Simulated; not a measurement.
# OsZnBa2O6, PBE +U: a self-consistent calculation at fixed positions

Program: an electronic-structure code (development build), plane waves with its own PAW datasets. The cell is a known structure type with other elements put in, at an estimated volume. It was generated, and needn't be a real material.

## Input

Lengths are in Å, energies in eV and positions fractional. Keys for the starting density, mixing and convergence are left out.

```yaml
crystal:
  lattice:
    - [0.0, 4.00442082, 4.00442082]
    - [4.00442082, 0.0, 4.00442082]
    - [4.00442082, 4.00442082, 0.0]
  atoms:
    - { symbol: Os, position: [0.0, 0.0, 0.0], spin: 2.0 }
    - { symbol: Zn, position: [0.5, 0.5, 0.5] }
    - { symbol: Ba, position: [0.25, 0.25, 0.25] }
    - { symbol: Ba, position: [0.75, 0.75, 0.75] }
    - { symbol: O, position: [0.764707444, 0.235292556, 0.235292556] }
    - { symbol: O, position: [0.235292556, 0.764707444, 0.764707444] }
    - { symbol: O, position: [0.235292556, 0.764707444, 0.235292556] }
    - { symbol: O, position: [0.764707444, 0.235292556, 0.764707444] }
    - { symbol: O, position: [0.235292556, 0.235292556, 0.764707444] }
    - { symbol: O, position: [0.764707444, 0.764707444, 0.235292556] }
kpoints:
  mp_grid: { grid: [4, 4, 4], shift: [0.0, 0.0, 0.0] }
magnetization:
  spin_polarized: true
scf:
  occupations: { method: fermi_dirac, width: 0.0349 }
hamiltonian:
  pseudopotentials: { kind: paw }
  xc: pbe
  hubbard:
    projectors: all-electron-ortho-atomic
    sites: [{ species: Os, l: d, u_eff: 2.63 }]
basis:
  ecutwfc: 420
```

## Result

- Free energy: -30008.3519 eV per cell, -3000.8352 eV per atom (its zero depends on the PAW datasets)
- Energy extrapolated to zero smearing: -30008.3401 eV per cell
- Valence electrons: 84
- k-points at the start of the run: 8
- Spin: collinear
- Total spin moment of the cell: about 2.0 μB

Electrons near each atom are the smooth valence density's integral over a sphere (radii in Å: Os 1.40, Zn 1.40, Ba 1.40, O 0.95). The spheres may overlap, only waves up to 11 Å⁻¹ are summed, and the values aren't ionic charges. The spin moments are the program's own, from other spheres that don't overlap.

| Atom | Electrons | Spin moment, μB |
|---|---|---|
| Os 1 | 16.20 | 0.86 |
| Zn 2 | 11.44 | 0.01 |
| Ba 3 | 7.41 | 0.01 |
| Ba 4 | 7.41 | 0.01 |
| O 5 | 5.76 | 0.07 |
| O 6 | 5.76 | 0.07 |
| O 7 | 5.76 | 0.07 |
| O 8 | 5.76 | 0.07 |
| O 9 | 5.76 | 0.07 |
| O 10 | 5.76 | 0.07 |

Eigenvalues of the Hubbard occupation matrices (spin up; spin down):

- Os 1 5d: 0.47 0.47 0.86 0.86 0.86; 0.43 0.43 0.43 0.45 0.45

Long-wave Fourier components of the smooth valence density, as its integral over the cell times exp(-iG·r), in electrons:

| h k l | d, Å | Re | Im |
|---|---|---|---|
| 0 0 1 | 4.624 | 5.02 | 0.00 |
| 0 1 0 | 4.624 | 5.02 | 0.00 |
| 1 0 0 | 4.624 | 5.02 | 0.00 |
| 1 1 1 | 4.624 | 5.02 | 0.00 |
| 0 1 1 | 4.004 | 20.6 | 0.00 |
| 1 0 1 | 4.004 | 20.6 | 0.00 |
| 1 1 0 | 4.004 | 20.6 | 0.00 |
| 1 2 1 | 2.832 | 14.2 | 0.00 |
| 2 1 1 | 2.832 | 14.2 | 0.00 |
| 0 1 -1 | 2.832 | 14.2 | 0.00 |
| 1 0 -1 | 2.832 | 14.2 | 0.00 |
| 1 1 2 | 2.832 | 14.2 | 0.00 |
| 1 -1 0 | 2.832 | 14.2 | 0.00 |
| 0 1 2 | 2.415 | -1.22 | 0.00 |

This state isn't known to be the ground state.
